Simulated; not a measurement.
# Cr2, PBE: a self-consistent calculation at fixed positions

Program: an electronic-structure code (development build), plane waves with its own PAW datasets. The cell is a known structure type with other elements put in, at an estimated volume. It was generated, and needn't be a real material.

## Input

Lengths are in Å, energies in eV and positions fractional. Keys for the starting density, mixing and convergence are left out.

```yaml
crystal:
  lattice:
    - [2.86064637, 0.0, 0.0]
    - [0.0, 2.86064637, 0.0]
    - [0.0, 0.0, 2.86064637]
  atoms:
    - { symbol: Cr, position: [0.0, 0.0, 0.0], spin: 2.27, spin_axis: [-0.3549, -0.64193, 0.67969] }
    - { symbol: Cr, position: [0.5, 0.5, 0.5], spin: 2.27, spin_axis: [-0.27902, -0.90659, 0.31662] }
kpoints:
  mp_grid: { grid: [6, 6, 6], shift: [0.0, 0.0, 0.0] }
magnetization:
  noncollinear: true
  spin_orbit: false
scf:
  occupations: { method: cold, width: 0.0703 }
hamiltonian:
  pseudopotentials: { kind: paw }
  xc: pbe
basis:
  ecutwfc: 420
```

## Result

The moments were held by a constraint that the input above leaves out: spin_locking {"lock_directions": true}.

- Free energy: -6755.4961 eV per cell, -3377.7481 eV per atom (its zero depends on the PAW datasets)
- Energy extrapolated to zero smearing: -6755.4961 eV per cell
- Valence electrons: 28
- k-points at the start of the run: 20
- Spin: spinor wavefunctions, with every site's spin moment under 0.01 μB

Electrons near each atom are the smooth valence density's integral over a sphere (radii in Å: Cr 1.40). The spheres may overlap, only waves up to 11 Å⁻¹ are summed, and the values aren't ionic charges.

| Atom | Electrons |
|---|---|
| Cr 1 | 13.95 |
| Cr 2 | 13.95 |

Long-wave Fourier components of the smooth valence density, as its integral over the cell times exp(-iG·r), in electrons:

| h k l | d, Å | Re | Im |
|---|---|---|---|
| 0 1 1 | 2.023 | 13.2 | 0.00 |
| 0 1 -1 | 2.023 | 13.2 | 0.00 |
| 1 0 1 | 2.023 | 13.2 | 0.00 |
| 1 0 -1 | 2.023 | 13.2 | 0.00 |
| 1 1 0 | 2.023 | 13.2 | 0.00 |
| 1 -1 0 | 2.023 | 13.2 | 0.00 |
| 0 0 2 | 1.430 | 8.12 | 0.00 |
| 0 2 0 | 1.430 | 8.12 | 0.00 |
| 2 0 0 | 1.430 | 8.12 | 0.00 |
| 1 2 1 | 1.168 | 5.30 | 0.00 |
| 1 2 -1 | 1.168 | 5.30 | 0.00 |
| 1 -2 1 | 1.168 | 5.30 | 0.00 |
| 1 -2 -1 | 1.168 | 5.30 | 0.00 |
| 2 1 1 | 1.168 | 5.30 | 0.00 |
